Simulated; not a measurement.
# Au4Y6, r2SCAN: a self-consistent calculation at fixed positions

Program: an electronic-structure code (development build), plane waves with its own PAW datasets. The cell is a slab in vacuum. It was generated, and needn't be a real material.

## Input

Lengths are in Å, energies in eV and positions fractional. Keys for the starting density, mixing and convergence are left out.

```yaml
crystal:
  lattice:
    - [8.333575, 0.0, 0.0]
    - [-0.236169, 8.297439, 0.0]
    - [0.0, 0.0, 19.52466286]
  atoms:
    - { symbol: Au, position: [0.621125, 0.148189, 0.56450042] }
    - { symbol: Au, position: [0.876129, 0.657567, 0.56465318] }
    - { symbol: Au, position: [0.370306, 0.856814, 0.55159622] }
    - { symbol: Au, position: [0.142217, 0.350309, 0.54803221] }
    - { symbol: "Y", position: [0.987851, 0.983797, 0.54760482] }
    - { symbol: "Y", position: [0.450981, 0.493961, 0.54559922] }
    - { symbol: "Y", position: [0.160203, 0.631541, 0.45618872] }
    - { symbol: "Y", position: [0.317829, 0.184493, 0.43870268] }
    - { symbol: "Y", position: [0.838328, 0.296979, 0.4595612] }
    - { symbol: "Y", position: [0.662031, 0.849266, 0.43534683] }
kpoints:
  mp_grid: { grid: [2, 2, 1], shift: [0.0, 0.5, 0.0] }
magnetization:
  spin_polarized: false
scf:
  occupations: { method: fermi_dirac }
  lower_state_search: "off"
hamiltonian:
  pseudopotentials: { kind: paw }
  xc: r2scan
efield:
  axis: 3
  dipole_correction: true
basis:
  ecutwfc: 500
```

## Result

- Free energy: -75807.2677 eV per cell, -7580.7268 eV per atom (its zero depends on the PAW datasets)
- Energy extrapolated to zero smearing: -75807.0001 eV per cell
- Valence electrons: 142
- k-points at the start of the run: 2
- Spin: not polarised

Electrons near each atom are the smooth valence density's integral over a sphere (radii in Å: Au 1.40, Y 1.40). The spheres may overlap, only waves up to 11 Å⁻¹ are summed, and the values aren't ionic charges.

| Atom | Electrons |
|---|---|
| Au 1 | 17.73 |
| Au 2 | 17.75 |
| Au 3 | 17.74 |
| Au 4 | 17.88 |
| Y 5 | 8.69 |
| Y 6 | 8.74 |
| Y 7 | 8.69 |
| Y 8 | 8.63 |
| Y 9 | 8.66 |
| Y 10 | 8.57 |

Long-wave Fourier components of the smooth valence density, as its integral over the cell times exp(-iG·r), in electrons:

| h k l | d, Å | Re | Im |
|---|---|---|---|
| 0 0 1 | 19.525 | -131 | 18.8 |
| 0 0 2 | 9.762 | 102 | -34.3 |
| 1 0 0 | 8.330 | 0.41 | -4.80 |
| 0 1 0 | 8.297 | 1.50 | -2.45 |
| 1 0 1 | 7.662 | -1.93 | 5.70 |
| 1 0 -1 | 7.662 | 0.32 | 4.94 |
| 0 1 1 | 7.636 | -2.14 | 2.16 |
| 0 1 -1 | 7.636 | 0.32 | 2.82 |
| 0 0 3 | 6.508 | -63.2 | 43.9 |
| 1 0 2 | 6.337 | 3.32 | -7.07 |
| 1 0 -2 | 6.337 | 0.32 | -6.20 |
| 0 1 2 | 6.322 | 1.58 | -2.22 |
| 0 1 -2 | 6.322 | -2.83 | -2.98 |
| 1 -1 0 | 5.964 | -16.5 | 5.83 |

This state isn't known to be the ground state.
